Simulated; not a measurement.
# BaMg2Li2Si2, PBEsol: a self-consistent calculation at fixed positions

Program: an electronic-structure code (development build), plane waves with its own PAW datasets. The cell matches entry 8101152 of the Crystallography Open Database, at 0.986 times its volume per atom.

## Input

Lengths are in Å, energies in eV and positions fractional. Keys for the starting density, mixing and convergence are left out.

```yaml
crystal:
  lattice:
    - [2.278404, 3.946307, 0.0]
    - [-2.278404, 3.946307, 0.0]
    - [-2.278404, 1.315432, 8.6438]
  atoms:
    - { symbol: Ba, position: [0.0, 0.0, 0.0] }
    - { symbol: Mg, position: [0.86439, 0.27122, 0.59317] }
    - { symbol: Mg, position: [0.13561, 0.72878, 0.40683] }
    - { symbol: Li, position: [0.42941, 0.14118, 0.28823] }
    - { symbol: Li, position: [0.57059, 0.85882, 0.71177] }
    - { symbol: Si, position: [0.7579, 0.4842, 0.2737] }
    - { symbol: Si, position: [0.2421, 0.5158, 0.7263] }
kpoints:
  mp_grid: { grid: [5, 5, 2], shift: [0.0, 0.5, 0.0] }
magnetization:
  spin_polarized: false
scf:
  occupations: { method: methfessel_paxton, width: 0.0684 }
  lower_state_search: "off"
hamiltonian:
  pseudopotentials: { kind: paw }
  xc: pbesol
basis:
  ecutwfc: 420
```

## Result

- Free energy: -11337.9943 eV per cell, -1619.7135 eV per atom (its zero depends on the PAW datasets)
- Energy extrapolated to zero smearing: -11337.9941 eV per cell
- Valence electrons: 44
- k-points at the start of the run: 18
- Spin: not polarised

Electrons near each atom are the smooth valence density's integral over a sphere (radii in Å: Ba 1.40, Mg 1.40, Li 1.40, Si 1.40). The spheres may overlap, only waves up to 11 Å⁻¹ are summed, and the values aren't ionic charges.

| Atom | Electrons |
|---|---|
| Ba 1 | 7.35 |
| Mg 2 | 8.97 |
| Mg 3 | 8.97 |
| Li 4 | 2.81 |
| Li 5 | 2.81 |
| Si 6 | 3.19 |
| Si 7 | 3.19 |

Long-wave Fourier components of the smooth valence density, as its integral over the cell times exp(-iG·r), in electrons:

| h k l | d, Å | Re | Im |
|---|---|---|---|
| 0 0 1 | 8.644 | -9.53 | 0.00 |
| 0 0 2 | 4.322 | 3.47 | 0.00 |
| 1 0 0 | 3.901 | 11.8 | 0.00 |
| 1 1 0 | 3.901 | 11.8 | 0.00 |
| 0 1 1 | 3.901 | 11.8 | 0.00 |
| 1 0 -1 | 3.775 | 1.64 | 0.00 |
| 0 1 0 | 3.775 | 1.68 | 0.00 |
| 1 1 1 | 3.775 | 1.64 | 0.00 |
| 1 0 1 | 3.371 | -8.04 | 0.00 |
| 1 1 -1 | 3.371 | -8.04 | 0.00 |
| 0 1 2 | 3.371 | -8.05 | 0.00 |
| 0 1 -1 | 3.140 | 0.29 | 0.00 |
| 1 0 -2 | 3.140 | 0.28 | 0.00 |
| 1 1 2 | 3.140 | 0.28 | 0.00 |

This state isn't known to be the ground state.
